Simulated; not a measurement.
# As4K2, r2SCAN: a self-consistent calculation at fixed positions

Program: an electronic-structure code (development build), plane waves with its own PAW datasets. The cell is a known structure type with other elements put in, then strained and with its atoms displaced. It was generated, and needn't be a real material.

## Input

Lengths are in Å, energies in eV and positions fractional. Keys for the starting density, mixing and convergence are left out.

```yaml
crystal:
  lattice:
    - [4.219089, 0.001675, -0.002011]
    - [0.001675, 4.205657, 0.001021]
    - [-0.00412, 0.00209, 8.592159]
  atoms:
    - { symbol: As, position: [0.98766, 0.53572, 0.351565] }
    - { symbol: As, position: [0.491916, 0.952456, 0.704712] }
    - { symbol: As, position: [0.024916, 0.124005, 0.004186] }
    - { symbol: As, position: [0.479135, 0.497884, 0.008083] }
    - { symbol: K, position: [0.010067, 0.489624, 0.727078] }
    - { symbol: K, position: [0.49454, 0.963341, 0.258216] }
kpoints:
  mp_grid: { grid: [4, 4, 2], shift: [0.5, 0.0, 0.5] }
magnetization:
  spin_polarized: false
scf:
  occupations: { method: fermi_dirac }
  lower_state_search: "off"
hamiltonian:
  pseudopotentials: { kind: paw }
  xc: r2scan
basis:
  ecutwfc: 500
```

## Result

- Free energy: -22539.7452 eV per cell, -3756.6242 eV per atom (its zero depends on the PAW datasets)
- Energy extrapolated to zero smearing: -22539.6362 eV per cell
- Valence electrons: 78
- k-points at the start of the run: 16
- Spin: not polarised

Electrons near each atom are the smooth valence density's integral over a sphere (radii in Å: As 1.40, K 1.40). The spheres may overlap, only waves up to 11 Å⁻¹ are summed, and the values aren't ionic charges.

| Atom | Electrons |
|---|---|
| As 1 | 13.72 |
| As 2 | 13.73 |
| As 3 | 13.86 |
| As 4 | 13.87 |
| K 5 | 8.04 |
| K 6 | 8.00 |

Long-wave Fourier components of the smooth valence density, as its integral over the cell times exp(-iG·r), in electrons:

| h k l | d, Å | Re | Im |
|---|---|---|---|
| 0 0 1 | 8.592 | 14.2 | 1.05 |
| 0 0 2 | 4.296 | -2.50 | 2.05 |
| 1 0 0 | 4.219 | 0.00 | -3.75 |
| 0 1 0 | 4.206 | -3.85 | -1.29 |
| 1 0 -1 | 3.789 | -5.50 | 4.28 |
| 1 0 1 | 3.786 | -2.87 | -11.4 |
| 0 1 1 | 3.778 | 1.24 | -2.60 |
| 0 1 -1 | 3.777 | 0.50 | -18.6 |
| 1 0 -2 | 3.012 | 7.04 | -15.7 |
| 1 0 2 | 3.009 | 4.39 | 11.3 |
| 0 1 2 | 3.006 | -9.26 | -23.0 |
| 0 1 -2 | 3.005 | -7.06 | 0.76 |
| 1 1 0 | 2.980 | -13.1 | -9.90 |
| 1 -1 0 | 2.977 | -10.9 | 8.08 |

This state isn't known to be the ground state.
